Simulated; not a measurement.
# Ag2Pb4, r2SCAN: a self-consistent calculation at fixed positions

Program: an electronic-structure code (development build), plane waves with its own PAW datasets. The cell is a known structure type with other elements put in, at an estimated volume, with no exact symmetry. It was generated, and needn't be a real material.

## Input

Lengths are in Å, energies in eV and positions fractional. Keys for the starting density, mixing and convergence are left out.

```yaml
crystal:
  lattice:
    - [-0.00108391, -0.00080616, 5.96393884]
    - [3.65553717, -3.65559432, 2.98179946]
    - [3.65587508, 3.65484832, -2.98312803]
  atoms:
    - { symbol: Ag, position: [0.250702, 0.986713, 0.992678] }
    - { symbol: Ag, position: [0.767548, 0.006227, 0.010259] }
    - { symbol: Pb, position: [0.656037, 0.506875, 0.806573] }
    - { symbol: Pb, position: [0.150914, 0.192843, 0.511538] }
    - { symbol: Pb, position: [0.347451, 0.498471, 0.185555] }
    - { symbol: Pb, position: [0.861263, 0.797838, 0.513218] }
kpoints:
  mp_grid: { grid: [4, 4, 4], shift: [0.0, 0.5, 0.5] }
magnetization:
  spin_polarized: false
scf:
  occupations: { method: cold, width: 0.2914 }
  lower_state_search: "off"
hamiltonian:
  pseudopotentials: { kind: paw }
  xc: r2scan
basis:
  ecutwfc: 500
```

## Result

- Free energy: -62891.0131 eV per cell, -10481.8355 eV per atom (its zero depends on the PAW datasets)
- Energy extrapolated to zero smearing: -62891.0033 eV per cell
- Valence electrons: 94
- k-points at the start of the run: 32
- Spin: not polarised

Electrons near each atom are the smooth valence density's integral over a sphere (radii in Å: Ag 1.40, Pb 1.40). The spheres may overlap, only waves up to 11 Å⁻¹ are summed, and the values aren't ionic charges.

| Atom | Electrons |
|---|---|
| Ag 1 | 18.03 |
| Ag 2 | 18.02 |
| Pb 3 | 11.98 |
| Pb 4 | 11.98 |
| Pb 5 | 11.98 |
| Pb 6 | 11.98 |

Long-wave Fourier components of the smooth valence density, as its integral over the cell times exp(-iG·r), in electrons:

| h k l | d, Å | Re | Im |
|---|---|---|---|
| 0 1 0 | 5.170 | 17.8 | 1.30 |
| 0 0 1 | 5.169 | 18.9 | 1.61 |
| 1 0 -1 | 4.622 | -1.19 | -0.91 |
| 1 1 -1 | 4.622 | 1.33 | 1.37 |
| 1 1 0 | 4.621 | 3.52 | -0.34 |
| 1 0 0 | 4.620 | 2.66 | -0.45 |
| 0 1 1 | 3.656 | 15.5 | 0.61 |
| 0 1 -1 | 3.655 | 16.7 | 0.54 |
| 2 1 -1 | 2.982 | 4.74 | 1.59 |
| 1 -1 -1 | 2.867 | -22.6 | 0.11 |
| 1 0 -2 | 2.867 | 21.0 | 0.22 |
| 1 1 -2 | 2.867 | -21.5 | -0.08 |
| 1 2 -1 | 2.867 | 25.1 | 0.75 |
| 1 2 0 | 2.867 | -16.9 | 0.00 |

This state isn't known to be the ground state.
